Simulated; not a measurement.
# Cl6Ir2, r2SCAN: a self-consistent calculation at fixed positions

Program: an electronic-structure code (development build), plane waves with its own PAW datasets. The cell is a crystal's, with a point defect. It was generated, and needn't be a real material.

## Input

Lengths are in Å, energies in eV and positions fractional. Keys for the starting density, mixing and convergence are left out.

```yaml
crystal:
  lattice:
    - [6.196613, 0.013107, 0.021952]
    - [-3.086956, 5.46449, -0.019429]
    - [0.023608, -0.010497, 6.888156]
  atoms:
    - { symbol: Cl, position: [0.325037, 0.669171, 0.24844] }
    - { symbol: Ir, position: [0.653939, 0.333787, 0.752996] }
    - { symbol: Ir, position: [0.334472, 0.992446, 0.252382] }
    - { symbol: Cl, position: [0.331569, 0.324403, 0.758726] }
    - { symbol: Cl, position: [0.007278, 0.325893, 0.243891] }
    - { symbol: Cl, position: [0.675835, 0.008219, 0.759386] }
    - { symbol: Cl, position: [0.662908, 0.662328, 0.248806] }
    - { symbol: Cl, position: [0.002235, 0.680426, 0.748898] }
kpoints:
  mp_grid: { grid: [4, 4, 3], shift: [0.5, 0.0, 0.5] }
magnetization:
  spin_polarized: false
scf:
  occupations: { method: fermi_dirac }
  lower_state_search: "off"
hamiltonian:
  pseudopotentials: { kind: paw }
  xc: r2scan
basis:
  ecutwfc: 500
```

## Result

- Free energy: -30391.7388 eV per cell, -3798.9674 eV per atom (its zero depends on the PAW datasets)
- Energy extrapolated to zero smearing: -30391.5724 eV per cell
- Valence electrons: 76
- k-points at the start of the run: 24
- Spin: not polarised

Electrons near each atom are the smooth valence density's integral over a sphere (radii in Å: Cl 1.28, Ir 1.40). The spheres may overlap, only waves up to 11 Å⁻¹ are summed, and the values aren't ionic charges.

| Atom | Electrons |
|---|---|
| Cl 1 | 6.80 |
| Ir 2 | 16.46 |
| Ir 3 | 15.87 |
| Cl 4 | 6.56 |
| Cl 5 | 6.21 |
| Cl 6 | 6.32 |
| Cl 7 | 6.20 |
| Cl 8 | 6.25 |

Long-wave Fourier components of the smooth valence density, as the integral over the cell of the density times exp(-iG·r), in electrons:

| h k l | d, Å | Re | Im |
|---|---|---|---|
| 0 0 1 | 6.888 | 1.04 | -0.16 |
| 0 1 0 | 5.471 | -0.42 | -7.07 |
| 1 0 0 | 5.402 | -14.6 | -0.68 |
| 1 -1 0 | 5.382 | -13.3 | -15.4 |
| 0 1 -1 | 4.290 | -16.2 | 10.8 |
| 0 1 1 | 4.278 | 15.7 | -12.0 |
| 1 0 1 | 4.260 | -21.9 | -0.32 |
| 1 -1 1 | 4.257 | 9.72 | 2.16 |
| 1 0 -1 | 4.241 | 21.5 | 1.06 |
| 1 -1 -1 | 4.226 | -9.52 | -1.33 |
| 0 0 2 | 3.444 | -45.7 | 1.13 |
| 1 1 0 | 3.149 | 0.69 | -4.98 |
| 1 -2 0 | 3.138 | -2.50 | -3.79 |
| 2 -1 0 | 3.098 | 0.43 | 8.50 |

This state isn't known to be the ground state.
